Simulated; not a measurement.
# Zr4Ir8, RPBE: a self-consistent calculation at fixed positions

Program: an electronic-structure code (development build), plane waves with its own PAW datasets. The cell is a slab in vacuum. It was generated, and needn't be a real material.

## Input

Lengths are in Å, energies in eV and positions fractional. Keys for the starting density, mixing and convergence are left out.

```yaml
crystal:
  lattice:
    - [5.129927, 0.0, 0.0]
    - [2.579181, 4.529875, 0.0]
    - [0.0, 0.0, 19.9865]
  atoms:
    - { symbol: Zr, position: [0.053684, 0.058835, 0.038508] }
    - { symbol: Zr, position: [0.387907, 0.393771, 0.249127] }
    - { symbol: Zr, position: [0.433031, 0.390961, 0.100528] }
    - { symbol: Zr, position: [0.702629, 0.733243, 0.303514] }
    - { symbol: Ir, position: [0.865051, 0.92302, 0.171975] }
    - { symbol: Ir, position: [0.154141, 0.283277, 0.378373] }
    - { symbol: Ir, position: [0.874723, 0.416628, 0.167958] }
    - { symbol: Ir, position: [0.202829, 0.77627, 0.371308] }
    - { symbol: Ir, position: [0.410266, 0.912841, 0.16584] }
    - { symbol: Ir, position: [0.694542, 0.271003, 0.385904] }
    - { symbol: Ir, position: [0.740206, 0.732735, 0.072308] }
    - { symbol: Ir, position: [0.049453, 0.041035, 0.273746] }
kpoints:
  mp_grid: { grid: [4, 4, 1], shift: [0.0, 0.0, 0.0] }
magnetization:
  spin_polarized: false
scf:
  occupations: { method: fermi_dirac }
  lower_state_search: "off"
hamiltonian:
  pseudopotentials: { kind: paw }
  xc: rpbe
basis:
  ecutwfc: 420
```

## Result

- Free energy: -112351.7062 eV per cell, -9362.6422 eV per atom (its zero depends on the PAW datasets)
- Energy extrapolated to zero smearing: -112351.4845 eV per cell
- Valence electrons: 184
- k-points at the start of the run: 10
- Spin: not polarised

Electrons near each atom are the smooth valence density's integral over a sphere (radii in Å: Zr 1.40, Ir 1.40). The spheres may overlap, only waves up to 11 Å⁻¹ are summed, and the values aren't ionic charges.

| Atom | Electrons |
|---|---|
| Zr 1 | 9.88 |
| Zr 2 | 10.07 |
| Zr 3 | 10.14 |
| Zr 4 | 10.03 |
| Ir 5 | 16.61 |
| Ir 6 | 16.15 |
| Ir 7 | 16.47 |
| Ir 8 | 16.32 |
| Ir 9 | 16.55 |
| Ir 10 | 16.05 |
| Ir 11 | 16.31 |
| Ir 12 | 16.48 |

Long-wave Fourier components of the smooth valence density, as its integral over the cell times exp(-iG·r), in electrons:

| h k l | d, Å | Re | Im |
|---|---|---|---|
| 0 0 1 | 19.986 | 17.9 | -135 |
| 0 0 2 | 9.993 | -35.1 | -10.1 |
| 0 0 3 | 6.662 | 6.71 | -34.3 |
| 0 0 4 | 4.997 | -43.1 | -2.04 |
| 0 1 0 | 4.530 | 14.2 | -1.91 |
| 1 1 0 | 4.470 | 9.62 | -14.4 |
| 1 0 0 | 4.458 | 16.5 | 6.83 |
| 0 1 1 | 4.418 | 5.23 | 4.37 |
| 0 1 -1 | 4.418 | 7.85 | 26.7 |
| 1 1 1 | 4.362 | -24.6 | -12.4 |
| 1 1 -1 | 4.362 | -4.54 | 2.87 |
| 1 0 1 | 4.351 | 1.39 | 5.39 |
| 1 0 -1 | 4.351 | -5.56 | 28.9 |
| 0 1 2 | 4.126 | 9.78 | -5.37 |

This state isn't known to be the ground state.
